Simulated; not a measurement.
# Sn2P4S8Cl2, r2SCAN: a self-consistent calculation at fixed positions

Program: an electronic-structure code (development build), plane waves with its own PAW datasets. The cell is a known structure type with other elements put in, then strained and with its atoms displaced. It was generated, and needn't be a real material.

## Input

Lengths are in Å, energies in eV and positions fractional. Keys for the starting density, mixing and convergence are left out.

```yaml
crystal:
  lattice:
    - [-0.012605, 3.509349, 0.0137]
    - [9.366553, -1.787195, -0.062792]
    - [-4.273336, 1.733553, -9.696733]
  atoms:
    - { symbol: Sn, position: [0.149798, 0.899218, 0.578538] }
    - { symbol: Sn, position: [0.842473, 0.108837, 0.431567] }
    - { symbol: P, position: [0.454401, 0.686475, 0.783738] }
    - { symbol: P, position: [0.570494, 0.313531, 0.221904] }
    - { symbol: P, position: [0.819303, 0.680013, 0.105962] }
    - { symbol: P, position: [0.176175, 0.301296, 0.908808] }
    - { symbol: S, position: [0.192898, 0.497589, 0.121914] }
    - { symbol: S, position: [0.793419, 0.494946, 0.858152] }
    - { symbol: S, position: [0.422143, 0.842841, 0.025135] }
    - { symbol: S, position: [0.577454, 0.166354, 0.982283] }
    - { symbol: S, position: [0.014113, 0.862174, 0.795213] }
    - { symbol: S, position: [0.96286, 0.150576, 0.216769] }
    - { symbol: Cl, position: [0.60384, 0.66078, 0.475149] }
    - { symbol: Cl, position: [0.362396, 0.33803, 0.544663] }
    - { symbol: S, position: [0.307007, 0.914125, 0.353727] }
    - { symbol: S, position: [0.698585, 0.090613, 0.657068] }
kpoints:
  mp_grid: { grid: [5, 2, 2], shift: [0.0, 0.0, 0.0] }
magnetization:
  spin_polarized: false
scf:
  occupations: { method: fermi_dirac }
  lower_state_search: "off"
hamiltonian:
  pseudopotentials: { kind: paw }
  xc: r2scan
basis:
  ecutwfc: 500
```

## Result

- Free energy: -24527.4862 eV per cell, -1532.9679 eV per atom (its zero depends on the PAW datasets)
- Energy extrapolated to zero smearing: -24527.3927 eV per cell
- Valence electrons: 110
- k-points at the start of the run: 12
- Spin: not polarised

Electrons near each atom are the smooth valence density's integral over a sphere (radii in Å: Sn 1.40, P 1.39, S 1.32, Cl 1.28). The spheres may overlap, only waves up to 11 Å⁻¹ are summed, and the values aren't ionic charges.

| Atom | Electrons |
|---|---|
| Sn 1 | 12.44 |
| Sn 2 | 12.45 |
| P 3 | 4.19 |
| P 4 | 4.31 |
| P 5 | 4.06 |
| P 6 | 4.23 |
| S 7 | 5.30 |
| S 8 | 5.13 |
| S 9 | 5.14 |
| S 10 | 5.23 |
| S 11 | 5.36 |
| S 12 | 5.41 |
| Cl 13 | 6.20 |
| Cl 14 | 6.22 |
| S 15 | 5.53 |
| S 16 | 5.55 |

Long-wave Fourier components of the smooth valence density, as its integral over the cell times exp(-iG·r), in electrons:

| h k l | d, Å | Re | Im |
|---|---|---|---|
| 0 0 1 | 9.729 | -12.4 | 1.53 |
| 0 1 0 | 8.591 | 17.5 | -1.50 |
| 0 1 -1 | 8.272 | -9.95 | -0.31 |
| 0 1 1 | 5.454 | -26.0 | 0.60 |
| 0 1 -2 | 5.212 | 0.26 | -0.88 |
| 0 0 2 | 4.864 | 16.1 | -1.69 |
| 0 2 -1 | 4.675 | 4.75 | -0.16 |
| 0 2 0 | 4.295 | -1.17 | -0.08 |
| 0 2 -2 | 4.136 | -10.8 | -0.41 |
| 0 1 2 | 3.656 | 8.56 | 0.03 |
| 0 1 -3 | 3.533 | 5.65 | -1.09 |
| 0 2 1 | 3.455 | -12.7 | 1.80 |
| 1 -1 1 | 3.435 | 1.67 | 0.88 |
| 1 0 0 | 3.431 | 2.62 | 0.53 |

This state isn't known to be the ground state.
